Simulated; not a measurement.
# Sc2Au2Cr2, r2SCAN +U with spin-orbit coupling: a self-consistent calculation at fixed positions

Program: an electronic-structure code (development build), plane waves with its own PAW datasets. The cell is a known structure type with other elements put in, at an estimated volume. It was generated, and needn't be a real material.

## Input

Lengths are in Å, energies in eV and positions fractional. Keys for the starting density, mixing and convergence are left out.

```yaml
crystal:
  lattice:
    - [4.139001, 0.0, 0.0]
    - [-2.0695, 3.584481, 0.0]
    - [0.0, 0.0, 6.685095]
  atoms:
    - { symbol: Sc, position: [0.0, 0.0, 0.5] }
    - { symbol: Au, position: [0.6667, 0.3333, 0.2158] }
    - { symbol: Au, position: [0.6666, 0.3333, 0.7842] }
    - { symbol: Sc, position: [0.0, 0.0, 0.0] }
    - { symbol: Cr, position: [0.3333, 0.6667, 0.297] }
    - { symbol: Cr, position: [0.3334, 0.6667, 0.703] }
kpoints:
  mp_grid: { grid: [5, 5, 3], shift: [0.0, 0.0, 0.0] }
magnetization:
  noncollinear: true
  spin_orbit: true
scf:
  occupations: { method: fermi_dirac }
hamiltonian:
  pseudopotentials: { kind: paw_fr }
  xc: r2scan
  hubbard:
    projectors: all-electron-ortho-atomic
    sites: [{ species: Au, l: d, u: 1.87, j: 0.51 }]
basis:
  ecutwfc: 500
```

## Result

- Free energy: -37318.2031 eV per cell, -6219.7005 eV per atom (its zero depends on the PAW datasets)
- Energy extrapolated to zero smearing: -37318.1144 eV per cell
- Valence electrons: 88
- k-points at the start of the run: 24
- Spin: spinor wavefunctions, with every site's spin moment under 0.01 μB

Electrons near each atom are the smooth valence density's integral over a sphere (radii in Å: Sc 1.40, Au 1.40, Cr 1.40). The spheres may overlap, only waves up to 11 Å⁻¹ are summed, and the values aren't ionic charges.

| Atom | Electrons |
|---|---|
| Sc 1 | 9.70 |
| Au 2 | 18.30 |
| Au 3 | 18.30 |
| Sc 4 | 9.62 |
| Cr 5 | 13.67 |
| Cr 6 | 13.67 |

Eigenvalues of the Hubbard occupation matrices (spin and orbital together):

- Au 2 5d: 0.92 0.92 0.94 0.94 0.95 0.95 0.96 0.96 0.97 0.97
- Au 3 5d: 0.92 0.92 0.94 0.94 0.95 0.95 0.96 0.96 0.97 0.97

Long-wave Fourier components of the smooth valence density, as its integral over the cell times exp(-iG·r), in electrons:

| h k l | d, Å | Re | Im |
|---|---|---|---|
| 0 0 1 | 6.685 | -0.22 | 0.00 |
| 0 1 0 | 3.584 | -9.38 | -5.16 |
| 1 0 0 | 3.584 | -9.38 | 5.16 |
| 1 -1 0 | 3.584 | -9.38 | -5.16 |
| 0 0 2 | 3.342 | -26.1 | 0.00 |
| 0 1 1 | 3.159 | 0.24 | -9.46 |
| 0 1 -1 | 3.159 | 0.24 | -9.46 |
| 1 0 1 | 3.159 | 0.24 | 9.45 |
| 1 0 -1 | 3.159 | 0.24 | 9.47 |
| 1 -1 1 | 3.159 | 0.24 | -9.45 |
| 1 -1 -1 | 3.159 | 0.24 | -9.47 |
| 0 1 2 | 2.445 | 25.4 | 3.30 |
| 0 1 -2 | 2.445 | 25.4 | 3.30 |
| 1 0 2 | 2.445 | 25.4 | -3.30 |

A later search on this cell and these settings reached a lower state, so the state above isn't the ground state.
